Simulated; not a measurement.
# Fe2Se8Lu4, a composed functional: a self-consistent calculation at fixed positions

Program: an electronic-structure code (development build), plane waves with its own PAW datasets. The cell is a known structure type with other elements put in, at an estimated volume. It was generated, and needn't be a real material.

## Input

Lengths are in Å, energies in eV and positions fractional. Keys for the starting density, mixing and convergence are left out.

```yaml
crystal:
  lattice:
    - [0.0, 5.664198, 5.664198]
    - [5.664198, 0.0, 5.664198]
    - [5.664198, 5.664198, 0.0]
  atoms:
    - { symbol: Fe, position: [0.0, 0.0, 0.0] }
    - { symbol: Fe, position: [0.25, 0.25, 0.25] }
    - { symbol: Se, position: [0.376, 0.376, 0.376] }
    - { symbol: Se, position: [0.378, 0.874, 0.874] }
    - { symbol: Se, position: [0.376, 0.376, 0.872] }
    - { symbol: Se, position: [0.874, 0.378, 0.874] }
    - { symbol: Se, position: [0.872, 0.376, 0.376] }
    - { symbol: Se, position: [0.874, 0.874, 0.874] }
    - { symbol: Se, position: [0.376, 0.872, 0.376] }
    - { symbol: Se, position: [0.874, 0.874, 0.378] }
    - { symbol: Lu, position: [0.625, 0.625, 0.625] }
    - { symbol: Lu, position: [0.125, 0.625, 0.625] }
    - { symbol: Lu, position: [0.625, 0.625, 0.125] }
    - { symbol: Lu, position: [0.625, 0.125, 0.625] }
kpoints:
  mp_grid: { grid: [3, 3, 3], shift: [0.0, 0.0, 0.0] }
magnetization:
  spin_polarized: false
scf:
  occupations: { method: fermi_dirac }
  lower_state_search: "off"
hamiltonian:
  pseudopotentials: { kind: paw }
  xc: { exchange: r2scan, correlation: pbe }
basis:
  ecutwfc: 500
```

## Result

- Free energy: -111775.0334 eV per cell, -7983.9310 eV per atom (its zero depends on the PAW datasets)
- Energy extrapolated to zero smearing: -111774.7793 eV per cell
- Valence electrons: 260
- k-points at the start of the run: 4
- Spin: not polarised

Electrons near each atom are the smooth valence density's integral over a sphere (radii in Å: Fe 1.40, Se 1.40, Lu 1.40). The spheres may overlap, only waves up to 11 Å⁻¹ are summed, and the values aren't ionic charges.

| Atom | Electrons |
|---|---|
| Fe 1 | 15.29 |
| Fe 2 | 15.29 |
| Se 3 | 15.14 |
| Se 4 | 15.14 |
| Se 5 | 15.14 |
| Se 6 | 15.14 |
| Se 7 | 15.14 |
| Se 8 | 15.14 |
| Se 9 | 15.14 |
| Se 10 | 15.14 |
| Lu 11 | 22.75 |
| Lu 12 | 22.75 |
| Lu 13 | 22.75 |
| Lu 14 | 22.75 |

Long-wave Fourier components of the smooth valence density, as its integral over the cell times exp(-iG·r), in electrons:

| h k l | d, Å | Re | Im |
|---|---|---|---|
| 0 0 1 | 6.540 | -18.0 | 18.0 |
| 0 1 0 | 6.540 | -18.0 | 18.0 |
| 1 0 0 | 6.540 | -18.0 | 18.0 |
| 1 1 1 | 6.540 | -18.0 | -18.0 |
| 1 2 1 | 4.005 | 25.8 | 0.00 |
| 2 1 1 | 4.005 | 25.8 | 0.00 |
| 0 1 -1 | 4.005 | 25.8 | 0.00 |
| 1 0 -1 | 4.005 | 25.8 | 0.00 |
| 1 1 2 | 4.005 | 25.8 | 0.00 |
| 1 -1 0 | 4.005 | 25.8 | 0.00 |
| 1 2 2 | 3.416 | 37.8 | -37.8 |
| 2 1 2 | 3.416 | 37.8 | -37.8 |
| 0 1 2 | 3.416 | 37.8 | 37.8 |
| 0 2 1 | 3.416 | 37.8 | 37.8 |

This state isn't known to be the ground state.
